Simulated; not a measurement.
# O3PbTi, HSE06: a self-consistent calculation at fixed positions

Program: an electronic-structure code (development build), plane waves with its own PAW datasets. The cell matches entry 1521255 of the Crystallography Open Database, at 1.000 times its volume per atom.

## Input

Lengths are in Å, energies in eV and positions fractional. Keys for the starting density, mixing and convergence are left out.

```yaml
crystal:
  lattice:
    - [3.9039, 0.0, 0.0]
    - [0.0, 3.9039, 0.0]
    - [0.0, 0.0, 4.1348]
  atoms:
    - { symbol: O, position: [0.5, 0.0, 0.613], spin: 0.0 }
    - { symbol: O, position: [0.0, 0.5, 0.613], spin: 0.0 }
    - { symbol: O, position: [0.5, 0.5, 0.1339], spin: 0.0 }
    - { symbol: Pb, position: [0.0, 0.0, 0.0], spin: 0.0 }
    - { symbol: Ti, position: [0.5, 0.5, 0.5281], spin: 1.0 }
kpoints:
  mp_grid: { grid: [3, 3, 3], shift: [0, 0, 0] }
magnetization:
  spin_polarized: true
scf:
  occupations: { method: fermi_dirac }
hamiltonian:
  pseudopotentials: { kind: paw }
  xc: hse06
basis:
  ecutwfc: 420
```

## Result

The hybrid ran on the mesh above. Its free energy and density were then corrected to a 5×5×4 mesh, by adding the change that a PBE run showed between the two meshes.

- Free energy: -16114.7103 eV per cell, -3222.9421 eV per atom (its zero depends on the PAW datasets)
- Valence electrons: 44
- k-points at the start of the run: 6
- Spin: collinear, with every site's spin moment under 0.01 μB

Electrons near each atom are the smooth valence density's integral over a sphere (radii in Å: O 0.95, Pb 1.40, Ti 1.40). The spheres may overlap, only waves up to 11 Å⁻¹ are summed, and the values aren't ionic charges.

| Atom | Electrons |
|---|---|
| O 1 | 5.75 |
| O 2 | 5.75 |
| O 3 | 5.84 |
| Pb 4 | 11.80 |
| Ti 5 | 12.46 |

Long-wave Fourier components of the smooth valence density, as its integral over the cell times exp(-iG·r), in electrons:

| h k l | d, Å | Re | Im |
|---|---|---|---|
| 0 0 1 | 4.135 | -3.50 | 4.42 |
| 0 1 0 | 3.904 | -4.31 | 0.00 |
| 1 0 0 | 3.904 | -4.31 | 0.00 |
| 0 1 1 | 2.839 | 10.9 | 2.04 |
| 0 1 -1 | 2.839 | 10.9 | -2.04 |
| 1 0 1 | 2.839 | 10.9 | 2.04 |
| 1 0 -1 | 2.839 | 10.9 | -2.04 |
| 1 1 0 | 2.760 | 9.18 | 0.00 |
| 1 -1 0 | 2.760 | 9.18 | 0.00 |
| 1 1 1 | 2.296 | 7.77 | -6.52 |
| 1 1 -1 | 2.296 | 7.77 | 6.52 |
| 1 -1 1 | 2.296 | 7.77 | -6.52 |
| 1 -1 -1 | 2.296 | 7.77 | 6.52 |
| 0 0 2 | 2.067 | 9.73 | -11.2 |

This state isn't known to be the ground state. A hybrid can settle in a wrong state on a partly filled d or f shell, so these values are doubtful.
